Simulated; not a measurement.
# AlCoS4Ag2, r2SCAN: a self-consistent calculation at fixed positions

Program: an electronic-structure code (development build), plane waves with its own PAW datasets. The cell is a known structure type with other elements put in, at an estimated volume. It was generated, and needn't be a real material.

## Input

Lengths are in Å, energies in eV and positions fractional. Keys for the starting density, mixing and convergence are left out.

```yaml
crystal:
  lattice:
    - [0.0, 5.51076284, 0.0]
    - [5.51076284, 0.0, 0.0]
    - [2.75538193, 2.75538193, -5.50963997]
  atoms:
    - { symbol: Al, position: [0.5, 0.5, 0.0] }
    - { symbol: Co, position: [0.0, 0.0, 0.0] }
    - { symbol: S, position: [0.3753, 0.3753, 0.7336] }
    - { symbol: S, position: [0.6247, 0.1089, 0.2664] }
    - { symbol: S, position: [0.8911, 0.8911, 0.7336] }
    - { symbol: S, position: [0.1089, 0.6247, 0.2664] }
    - { symbol: Ag, position: [0.75, 0.25, 0.5] }
    - { symbol: Ag, position: [0.25, 0.75, 0.5] }
kpoints:
  mp_grid: { grid: [4, 4, 3], shift: [0.0, 0.0, 0.5] }
magnetization:
  spin_polarized: true
scf:
  occupations: { method: gaussian, width: 0.0993 }
hamiltonian:
  pseudopotentials: { kind: paw }
  xc: r2scan
basis:
  ecutwfc: 500
```

## Result

- Free energy: -24505.5945 eV per cell, -3063.1993 eV per atom (its zero depends on the PAW datasets)
- Energy extrapolated to zero smearing: -24505.5859 eV per cell
- Valence electrons: 82
- k-points at the start of the run: 17
- Spin: collinear
- Total spin moment of the cell: about 2.5 μB

Electrons near each atom are the smooth valence density's integral over a sphere (radii in Å: Al 1.40, Co 1.39, S 1.32, Ag 1.40). The spheres may overlap, only waves up to 11 Å⁻¹ are summed, and the values aren't ionic charges. The spin moments are the program's own, from other spheres that don't overlap.

| Atom | Electrons | Spin moment, μB |
|---|---|---|
| Al 1 | 1.83 | 0.01 |
| Co 2 | 16.21 | 2.36 |
| S 3 | 5.49 | 0.00 |
| S 4 | 5.49 | 0.00 |
| S 5 | 5.49 | 0.00 |
| S 6 | 5.49 | 0.00 |
| Ag 7 | 18.43 | -0.04 |
| Ag 8 | 18.43 | -0.04 |

Long-wave Fourier components of the smooth valence density, as its integral over the cell times exp(-iG·r), in electrons:

| h k l | d, Å | Re | Im |
|---|---|---|---|
| 0 0 1 | 5.510 | -18.2 | 0.00 |
| 0 1 0 | 4.929 | 14.0 | 0.00 |
| 0 1 1 | 4.929 | 14.0 | 0.00 |
| 1 0 0 | 4.929 | 14.0 | 0.00 |
| 1 0 1 | 4.929 | 14.0 | 0.00 |
| 1 1 1 | 3.897 | -14.6 | 0.00 |
| 1 -1 0 | 3.897 | -14.6 | 0.00 |
| 1 1 0 | 3.181 | 39.5 | 11.5 |
| 1 1 2 | 3.181 | 39.5 | -11.5 |
| 1 -1 1 | 3.181 | 39.5 | 11.5 |
| 1 -1 -1 | 3.181 | 39.5 | -11.5 |
| 0 1 2 | 3.056 | 11.8 | 0.00 |
| 0 1 -1 | 3.056 | 11.8 | 0.00 |
| 1 0 2 | 3.056 | 11.8 | 0.00 |

This state isn't known to be the ground state.
